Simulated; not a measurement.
# ZnOF, a composed functional: a self-consistent calculation at fixed positions

Program: an electronic-structure code (development build), plane waves with its own PAW datasets. The system is an isolated atom, molecule or cluster in a periodic box.

## Input

Lengths are in Å, energies in eV and positions fractional. Keys for the starting density, mixing and convergence are left out.

```yaml
crystal:
  lattice:
    - [9.714569, 0.0, 0.0]
    - [0.0, 11.824136, 0.0]
    - [0.0, 0.0, 8.777145]
  atoms:
    - { symbol: Zn, position: [0.505328342, 0.517875794, 0.503635498], spin: 1.0 }
    - { symbol: O, position: [0.544097254, 0.638270839, 0.509875217] }
    - { symbol: F, position: [0.455902746, 0.361729161, 0.490124783] }
kpoints:
  mp_grid: { grid: [1, 1, 1], shift: [0.0, 0.0, 0.0] }
magnetization:
  spin_polarized: true
scf:
  occupations: { method: fermi_dirac, width: 0.0635 }
hamiltonian:
  pseudopotentials: { kind: paw }
  xc: { exchange: r2scan, correlation: pbesol }
basis:
  ecutwfc: 500
```

## Result

- Free energy: -4706.0175 eV per cell, -1568.6725 eV per atom (its zero depends on the PAW datasets)
- Energy extrapolated to zero smearing: -4706.0175 eV per cell
- Valence electrons: 25
- k-points at the start of the run: 1
- Spin: collinear
- Total spin moment of the cell: about 1.0 μB

Electrons near each atom are the smooth valence density's integral over a sphere (radii in Å: Zn 1.40, O 0.95, F 0.96). The spheres may overlap, only waves up to 11 Å⁻¹ are summed, and the values aren't ionic charges. The spin moments are the program's own, from other spheres that don't overlap.

| Atom | Electrons | Spin moment, μB |
|---|---|---|
| Zn 1 | 12.81 | 0.09 |
| O 2 | 5.70 | 0.57 |
| F 3 | 6.67 | 0.03 |

Long-wave Fourier components of the smooth valence density, as its integral over the cell times exp(-iG·r), in electrons:

| h k l | d, Å | Re | Im |
|---|---|---|---|
| 0 1 0 | 11.824 | -19.6 | 0.39 |
| 1 0 0 | 9.715 | -23.7 | 0.07 |
| 0 0 1 | 8.777 | -24.0 | 0.18 |
| 1 1 0 | 7.506 | 15.8 | -0.54 |
| 1 -1 0 | 7.506 | 21.4 | 0.23 |
| 0 1 1 | 7.048 | 18.1 | -0.53 |
| 0 1 -1 | 7.048 | 19.4 | -0.16 |
| 1 0 1 | 6.513 | 22.5 | -0.24 |
| 1 0 -1 | 6.513 | 22.9 | 0.13 |
| 0 2 0 | 5.912 | 7.83 | -1.17 |
| 1 1 1 | 5.705 | -14.5 | 0.72 |
| 1 1 -1 | 5.705 | -16.0 | 0.26 |
| 1 -1 1 | 5.705 | -21.1 | -0.06 |
| 1 -1 -1 | 5.705 | -20.1 | -0.35 |

This state isn't known to be the ground state.
